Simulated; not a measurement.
# Nd2Rh4, a composed functional: a self-consistent calculation at fixed positions

Program: an electronic-structure code (development build), plane waves with its own PAW datasets. The cell is strained, with displaced atoms. It was generated, and needn't be a real material.

## Input

Lengths are in Å, energies in eV and positions fractional. Keys for the starting density, mixing and convergence are left out.

```yaml
crystal:
  lattice:
    - [0.118221, 3.882774, 3.916969]
    - [3.960935, 0.046332, 3.988859]
    - [3.726136, 3.719864, 0.281131]
  atoms:
    - { symbol: Nd, position: [0.965264, 0.014632, 0.020208] }
    - { symbol: Nd, position: [0.274198, 0.227662, 0.239107] }
    - { symbol: Rh, position: [0.596552, 0.663625, 0.662146] }
    - { symbol: Rh, position: [0.143341, 0.622475, 0.608767] }
    - { symbol: Rh, position: [0.606515, 0.621483, 0.153458] }
    - { symbol: Rh, position: [0.638305, 0.100922, 0.618398] }
kpoints:
  mp_grid: { grid: [4, 4, 5], shift: [0.5, 0.0, 0.0] }
magnetization:
  spin_polarized: false
scf:
  occupations: { method: fermi_dirac }
  lower_state_search: standard
hamiltonian:
  pseudopotentials: { kind: paw }
  xc: { exchange: r2scan, correlation: pbesol }
basis:
  ecutwfc: 500
```

## Result

- Free energy: -40402.0895 eV per cell, -6733.6816 eV per atom (its zero depends on the PAW datasets)
- Energy extrapolated to zero smearing: -40401.7585 eV per cell
- Valence electrons: 96
- k-points at the start of the run: 40
- Spin: not polarised

Electrons near each atom are the smooth valence density's integral over a sphere (radii in Å: Nd 1.40, Rh 1.40). The spheres may overlap, only waves up to 11 Å⁻¹ are summed, and the values aren't ionic charges.

| Atom | Electrons |
|---|---|
| Nd 1 | 11.69 |
| Nd 2 | 11.67 |
| Rh 3 | 16.48 |
| Rh 4 | 16.46 |
| Rh 5 | 16.55 |
| Rh 6 | 16.50 |

Long-wave Fourier components of the smooth valence density, as the integral over the cell of the density times exp(-iG·r), in electrons:

| h k l | d, Å | Re | Im |
|---|---|---|---|
| 1 1 1 | 4.543 | -7.19 | -13.7 |
| 0 1 0 | 4.472 | -4.89 | 12.3 |
| 1 0 0 | 4.361 | -14.4 | 8.64 |
| 0 0 1 | 4.116 | -9.80 | 7.54 |
| 1 1 0 | 3.795 | 1.26 | 1.25 |
| 1 0 1 | 3.772 | -0.24 | 1.48 |
| 0 1 1 | 3.771 | -4.78 | -2.49 |
| 1 2 1 | 2.810 | 13.5 | 3.23 |
| 2 1 1 | 2.756 | 11.4 | 3.99 |
| 1 -1 0 | 2.714 | 10.2 | 8.62 |
| 1 1 2 | 2.622 | 12.0 | 9.28 |
| 0 1 -1 | 2.602 | 10.7 | -3.23 |
| 1 0 -1 | 2.557 | 9.53 | 2.47 |
| 2 2 1 | 2.379 | 14.0 | -17.8 |

This state isn't known to be the ground state. Spin polarisation was switched off, and a magnetic state may lie much lower.
